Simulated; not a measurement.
# MgPbSe6, r2SCAN: a self-consistent calculation at fixed positions

Program: an electronic-structure code (development build), plane waves with its own PAW datasets. The cell is a known structure type with other elements put in, then strained and with its atoms displaced. It was generated, and needn't be a real material.

## Input

Lengths are in Å, energies in eV and positions fractional. Keys for the starting density, mixing and convergence are left out.

```yaml
crystal:
  lattice:
    - [3.162754, 5.471148, 0.013732]
    - [-3.167823, 5.474074, 0.012942]
    - [-3.165432, 1.839313, 5.634348]
  atoms:
    - { symbol: Mg, position: [0.949899, 0.043694, 0.993739] }
    - { symbol: Pb, position: [0.512433, 0.999625, 0.478917] }
    - { symbol: Se, position: [0.258541, 0.851792, 0.738402] }
    - { symbol: Se, position: [0.901835, 0.504126, 0.743351] }
    - { symbol: Se, position: [0.631054, 0.11392, 0.733773] }
    - { symbol: Se, position: [0.773991, 0.151573, 0.238383] }
    - { symbol: Se, position: [0.048776, 0.566929, 0.221259] }
    - { symbol: Se, position: [0.420599, 0.854104, 0.218436] }
kpoints:
  mp_grid: { grid: [4, 4, 3], shift: [0.0, 0.0, 0.0] }
magnetization:
  spin_polarized: false
scf:
  occupations: { method: fermi_dirac, width: 0.1273 }
  lower_state_search: "off"
hamiltonian:
  pseudopotentials: { kind: paw }
  xc: r2scan
basis:
  ecutwfc: 500
```

## Result

- Free energy: -46710.9679 eV per cell, -5838.8710 eV per atom (its zero depends on the PAW datasets)
- Energy extrapolated to zero smearing: -46710.7207 eV per cell
- Valence electrons: 120
- k-points at the start of the run: 26
- Spin: not polarised

Electrons near each atom are the smooth valence density's integral over a sphere (radii in Å: Mg 1.40, Pb 1.40, Se 1.40). The spheres may overlap, only waves up to 11 Å⁻¹ are summed, and the values aren't ionic charges.

| Atom | Electrons |
|---|---|
| Mg 1 | 9.72 |
| Pb 2 | 12.45 |
| Se 3 | 14.82 |
| Se 4 | 14.98 |
| Se 5 | 15.03 |
| Se 6 | 15.06 |
| Se 7 | 14.83 |
| Se 8 | 14.86 |

Long-wave Fourier components of the smooth valence density, as its integral over the cell times exp(-iG·r), in electrons:

| h k l | d, Å | Re | Im |
|---|---|---|---|
| 0 0 1 | 5.630 | 0.85 | -0.72 |
| 0 1 1 | 5.218 | -0.88 | -0.11 |
| 1 0 0 | 5.215 | 1.58 | 10.8 |
| 1 1 0 | 5.199 | -3.65 | 0.23 |
| 1 1 1 | 4.603 | 21.3 | -1.07 |
| 0 1 0 | 4.594 | 26.5 | 5.17 |
| 1 0 -1 | 4.590 | 19.7 | 0.65 |
| 0 1 2 | 3.349 | 11.8 | -6.70 |
| 1 0 1 | 3.349 | 14.7 | 0.18 |
| 1 1 -1 | 3.335 | 10.2 | -1.27 |
| 1 -1 -1 | 3.165 | -11.2 | 4.32 |
| 1 2 1 | 3.162 | -24.3 | -0.75 |
| 2 1 0 | 3.160 | -18.0 | 5.65 |
| 1 1 2 | 2.881 | 0.37 | 1.67 |

This state isn't known to be the ground state.
